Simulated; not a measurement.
# Cs2Cd4Cu, PBE with spin-orbit coupling: a self-consistent calculation at fixed positions

Program: an electronic-structure code (development build), plane waves with its own PAW datasets. The cell is a known structure type with other elements put in, at an estimated volume. It was generated, and needn't be a real material.

## Input

Lengths are in Å, energies in eV and positions fractional. Keys for the starting density, mixing and convergence are left out.

```yaml
crystal:
  lattice:
    - [0.0, 5.107038, 0.0]
    - [5.107038, 0.0, 0.0]
    - [2.553519, 2.553519, -8.717543]
  atoms:
    - { symbol: Cs, position: [0.358, 0.358, 0.284] }
    - { symbol: Cs, position: [0.642, 0.642, 0.716] }
    - { symbol: Cd, position: [0.5, 0.0, 0.0] }
    - { symbol: Cd, position: [0.0, 0.5, 0.0] }
    - { symbol: Cu, position: [0.0, 0.0, 0.0], spin: 1, spin_axis: [0.0, 1.0, 0.0] }
    - { symbol: Cd, position: [0.137, 0.137, 0.726] }
    - { symbol: Cd, position: [0.863, 0.863, 0.274] }
kpoints:
  mp_grid: { grid: [4, 4, 2], shift: [0.0, 0.0, 0.5] }
magnetization:
  noncollinear: true
  spin_orbit: true
scf:
  occupations: { method: gaussian, width: 0.0194 }
hamiltonian:
  pseudopotentials: { kind: paw_fr }
  xc: pbe
basis:
  ecutwfc: 420
```

## Result

- Free energy: -51002.8672 eV per cell, -7286.1239 eV per atom (its zero depends on the PAW datasets)
- Energy extrapolated to zero smearing: -51002.8672 eV per cell
- Valence electrons: 117
- k-points at the start of the run: 16
- Spin: spinor wavefunctions, with every site's spin moment under 0.01 μB

Electrons near each atom are the smooth valence density's integral over a sphere (radii in Å: Cs 1.40, Cd 1.40, Cu 1.40). The spheres may overlap, only waves up to 11 Å⁻¹ are summed, and the values aren't ionic charges.

| Atom | Electrons |
|---|---|
| Cs 1 | 6.71 |
| Cs 2 | 6.71 |
| Cd 3 | 18.79 |
| Cd 4 | 18.79 |
| Cu 5 | 18.86 |
| Cd 6 | 18.77 |
| Cd 7 | 18.77 |

Long-wave Fourier components of the smooth valence density, as its integral over the cell times exp(-iG·r), in electrons:

| h k l | d, Å | Re | Im |
|---|---|---|---|
| 0 0 1 | 8.717 | 47.3 | 0.00 |
| 0 1 0 | 4.901 | 32.1 | 0.00 |
| 0 1 1 | 4.901 | 32.1 | 0.00 |
| 1 0 0 | 4.901 | 32.1 | 0.00 |
| 1 0 1 | 4.901 | 32.1 | 0.00 |
| 0 0 2 | 4.359 | 8.85 | 0.00 |
| 0 1 2 | 3.836 | -2.29 | 0.00 |
| 0 1 -1 | 3.836 | -2.28 | 0.00 |
| 1 0 2 | 3.836 | -2.29 | 0.00 |
| 1 0 -1 | 3.836 | -2.28 | 0.00 |
| 1 1 1 | 3.611 | 23.9 | 0.00 |
| 1 -1 0 | 3.611 | 23.9 | 0.00 |
| 1 1 0 | 3.336 | -19.5 | 0.00 |
| 1 1 2 | 3.336 | -19.5 | 0.00 |

This state isn't known to be the ground state.
